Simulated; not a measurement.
# Be2Ce2S4O2, PBE: a self-consistent calculation at fixed positions

Program: an electronic-structure code (development build), plane waves with its own PAW datasets. The cell is a known structure type with other elements put in, then strained and with its atoms displaced. It was generated, and needn't be a real material.

## Input

Lengths are in Å, energies in eV and positions fractional. Keys for the starting density, mixing and convergence are left out.

```yaml
crystal:
  lattice:
    - [0.07319, -0.041142, 3.598332]
    - [0.043577, -7.968293, 0.08853]
    - [5.673974, -0.045249, 1.912993]
  atoms:
    - { symbol: Be, position: [0.499656, 0.508379, 0.01526] }
    - { symbol: Be, position: [0.990543, 0.993599, 0.012454] }
    - { symbol: Ce, position: [0.266918, 0.782683, 0.49059] }
    - { symbol: Ce, position: [0.73213, 0.191605, 0.537542] }
    - { symbol: S, position: [0.565367, 0.797351, 0.925772] }
    - { symbol: S, position: [0.439029, 0.197601, 0.095206] }
    - { symbol: O, position: [0.819126, 0.926422, 0.329783] }
    - { symbol: O, position: [0.159553, 0.047048, 0.661715] }
    - { symbol: S, position: [0.851226, 0.530495, 0.274983] }
    - { symbol: S, position: [0.167924, 0.483845, 0.710088] }
kpoints:
  mp_grid: { grid: [5, 3, 3], shift: [0.0, 0.0, 0.5] }
magnetization:
  spin_polarized: false
scf:
  occupations: { method: fermi_dirac }
  lower_state_search: "off"
hamiltonian:
  pseudopotentials: { kind: paw }
  xc: pbe
basis:
  ecutwfc: 420
```

## Result

- Free energy: -18092.0863 eV per cell, -1809.2086 eV per atom (its zero depends on the PAW datasets)
- Energy extrapolated to zero smearing: -18091.9994 eV per cell
- Valence electrons: 64
- k-points at the start of the run: 23
- Spin: not polarised

Electrons near each atom are the smooth valence density's integral over a sphere (radii in Å: Be 1.31, Ce 1.40, S 1.32, O 0.95). The spheres may overlap, only waves up to 11 Å⁻¹ are summed, and the values aren't ionic charges.

| Atom | Electrons |
|---|---|
| Be 1 | 1.64 |
| Be 2 | 1.81 |
| Ce 3 | 9.40 |
| Ce 4 | 9.34 |
| S 5 | 5.34 |
| S 6 | 5.30 |
| O 7 | 5.69 |
| O 8 | 5.72 |
| S 9 | 5.32 |
| S 10 | 5.31 |

Long-wave Fourier components of the smooth valence density, as its integral over the cell times exp(-iG·r), in electrons:

| h k l | d, Å | Re | Im |
|---|---|---|---|
| 0 1 0 | 7.966 | 9.12 | 2.06 |
| 0 0 1 | 5.634 | -13.9 | 0.48 |
| 0 1 1 | 4.620 | -2.63 | 0.01 |
| 0 1 -1 | 4.580 | -7.80 | -0.99 |
| 0 2 0 | 3.983 | -0.90 | -1.44 |
| 1 0 1 | 3.466 | 2.74 | 1.03 |
| 1 0 0 | 3.386 | 1.00 | 0.21 |
| 0 2 1 | 3.267 | 3.68 | 1.31 |
| 0 2 -1 | 3.239 | -2.24 | 0.45 |
| 1 1 1 | 3.207 | -5.98 | 1.56 |
| 1 -1 1 | 3.150 | 4.62 | -1.49 |
| 1 1 0 | 3.137 | 3.63 | 1.35 |
| 1 -1 0 | 3.096 | -3.16 | 0.70 |
| 0 0 2 | 2.817 | 2.10 | -2.44 |

This state isn't known to be the ground state.
